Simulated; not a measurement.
# Ag3SiO2, a composed functional: a self-consistent calculation at fixed positions

Program: an electronic-structure code (development build), plane waves with its own PAW datasets. The cell is a crystal's, with a point defect. It was generated, and needn't be a real material.

## Input

Lengths are in Å, energies in eV and positions fractional. Keys for the starting density, mixing and convergence are left out.

```yaml
crystal:
  lattice:
    - [5.361566, 3.009976, 1.172595]
    - [-5.218325, 2.856442, 0.933445]
    - [-0.061344, -5.995116, 1.378486]
  atoms:
    - { symbol: Ag, position: [0.526864, 0.5208, 0.02091] }
    - { symbol: Ag, position: [0.009967, 0.493069, 0.49577] }
    - { symbol: Ag, position: [0.535022, 0.003999, 0.527812] }
    - { symbol: Si, position: [0.980837, 0.973749, 0.977179] }
    - { symbol: O, position: [0.001441, 0.854651, 0.135538] }
    - { symbol: O, position: [0.131698, 0.016553, 0.870585] }
kpoints:
  mp_grid: { grid: [3, 3, 3], shift: [0, 0, 0] }
magnetization:
  spin_polarized: false
scf:
  occupations: { method: fermi_dirac, width: 0.0279 }
hamiltonian:
  pseudopotentials: { kind: paw }
  xc: { exchange: pbesol, correlation: pbesol, exx: { coeff: 0.351 } }
basis:
  ecutwfc: 420
```

## Result

The hybrid ran on the mesh above. Its free energy and density were then corrected to a 6×6×5 mesh, by adding the change that a PBEsol run showed between the two meshes.

- Free energy: -24408.8662 eV per cell, -4068.1444 eV per atom (its zero depends on the PAW datasets)
- Valence electrons: 73
- k-points at the start of the run: 14
- Spin: not polarised

Electrons near each atom are the smooth valence density's integral over a sphere (radii in Å: Ag 1.40, Si 1.40, O 0.95). The spheres may overlap, only waves up to 11 Å⁻¹ are summed, and the values aren't ionic charges.

| Atom | Electrons |
|---|---|
| Ag 1 | 18.01 |
| Ag 2 | 17.83 |
| Ag 3 | 17.83 |
| Si 4 | 7.56 |
| O 5 | 5.96 |
| O 6 | 6.05 |

Long-wave Fourier components of the smooth valence density, as its integral over the cell times exp(-iG·r), in electrons:

| h k l | d, Å | Re | Im |
|---|---|---|---|
| 1 -1 0 | 5.284 | -6.12 | -3.73 |
| 1 0 -1 | 5.249 | -10.6 | -0.15 |
| 0 1 -1 | 5.107 | -11.4 | -1.05 |
| 0 0 1 | 3.322 | -5.62 | 0.30 |
| 1 0 0 | 3.255 | -3.65 | 0.95 |
| 0 1 0 | 3.158 | -4.25 | 4.21 |
| 2 -1 -1 | 3.073 | -10.5 | -2.13 |
| 1 -2 1 | 2.988 | -12.1 | -3.39 |
| 1 1 -2 | 2.969 | -19.2 | -1.09 |
| 1 -1 1 | 2.856 | 39.9 | -11.3 |
| 1 -1 -1 | 2.770 | 40.9 | -5.53 |
| 1 1 -1 | 2.646 | 33.6 | -3.19 |
| 2 -2 0 | 2.642 | 33.2 | -16.0 |
| 2 0 -2 | 2.624 | 29.9 | 0.71 |

This state isn't known to be the ground state.
